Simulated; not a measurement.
# In2Sb4S8Br2, r2SCAN: a self-consistent calculation at fixed positions

Program: an electronic-structure code (development build), plane waves with its own PAW datasets. The cell is strained, with displaced atoms. It was generated, and needn't be a real material.

## Input

Lengths are in Å, energies in eV and positions fractional. Keys for the starting density, mixing and convergence are left out.

```yaml
crystal:
  lattice:
    - [0.020684, 3.842808, 0.029464]
    - [10.011932, -1.867442, -0.061299]
    - [-4.326179, 1.820198, -10.143144]
  atoms:
    - { symbol: In, position: [0.340967, 0.102209, 0.433429] }
    - { symbol: In, position: [0.674988, 0.898061, 0.566727] }
    - { symbol: Sb, position: [0.038694, 0.310481, 0.213687] }
    - { symbol: Sb, position: [0.977907, 0.698669, 0.7835] }
    - { symbol: Sb, position: [0.700138, 0.324775, 0.907166] }
    - { symbol: Sb, position: [0.28587, 0.683016, 0.088956] }
    - { symbol: S, position: [0.207739, 0.08371, 0.653801] }
    - { symbol: S, position: [0.784359, 0.921819, 0.344003] }
    - { symbol: S, position: [0.299086, 0.503884, 0.874975] }
    - { symbol: S, position: [0.679051, 0.486034, 0.127321] }
    - { symbol: S, position: [0.104896, 0.173475, 0.975292] }
    - { symbol: S, position: [0.912807, 0.820766, 0.019072] }
    - { symbol: S, position: [0.456259, 0.132382, 0.210793] }
    - { symbol: S, position: [0.528587, 0.862532, 0.781426] }
    - { symbol: Br, position: [0.909567, 0.330195, 0.526592] }
    - { symbol: Br, position: [0.114403, 0.669294, 0.466551] }
kpoints:
  mp_grid: { grid: [5, 2, 2], shift: [0.5, 0.5, 0.5] }
magnetization:
  spin_polarized: false
scf:
  occupations: { method: cold, width: 0.0279 }
  lower_state_search: "off"
hamiltonian:
  pseudopotentials: { kind: paw }
  xc: r2scan
basis:
  ecutwfc: 500
```

## Result

- Free energy: -50060.3433 eV per cell, -3128.7715 eV per atom (its zero depends on the PAW datasets)
- Energy extrapolated to zero smearing: -50060.3433 eV per cell
- Valence electrons: 148
- k-points at the start of the run: 10
- Spin: not polarised

Electrons near each atom are the smooth valence density's integral over a sphere (radii in Å: In 1.40, Sb 1.40, S 1.32, Br 1.40). The spheres may overlap, only waves up to 11 Å⁻¹ are summed, and the values aren't ionic charges.

| Atom | Electrons |
|---|---|
| In 1 | 11.41 |
| In 2 | 11.39 |
| Sb 3 | 12.93 |
| Sb 4 | 13.01 |
| Sb 5 | 13.00 |
| Sb 6 | 12.99 |
| S 7 | 5.36 |
| S 8 | 5.36 |
| S 9 | 5.43 |
| S 10 | 5.41 |
| S 11 | 5.30 |
| S 12 | 5.36 |
| S 13 | 5.29 |
| S 14 | 5.36 |
| Br 15 | 6.09 |
| Br 16 | 6.09 |

Long-wave Fourier components of the smooth valence density, as its integral over the cell times exp(-iG·r), in electrons:

| h k l | d, Å | Re | Im |
|---|---|---|---|
| 0 0 1 | 10.177 | 9.78 | 0.20 |
| 0 1 0 | 9.236 | 2.43 | 0.16 |
| 0 1 -1 | 8.731 | -11.9 | -0.22 |
| 0 1 1 | 5.808 | -43.7 | 0.38 |
| 0 1 -2 | 5.438 | -5.36 | 0.46 |
| 0 0 2 | 5.088 | 8.88 | 0.13 |
| 0 2 -1 | 4.998 | -13.2 | 1.94 |
| 0 2 0 | 4.618 | -24.5 | 1.77 |
| 0 2 -2 | 4.366 | 3.57 | -1.47 |
| 0 1 2 | 3.867 | 15.2 | -0.44 |
| 1 0 0 | 3.766 | 10.3 | -2.11 |
| 1 -1 1 | 3.739 | 8.05 | -1.39 |
| 0 2 1 | 3.699 | -20.3 | -0.03 |
| 0 1 -3 | 3.680 | -18.5 | 2.10 |

This state isn't known to be the ground state.
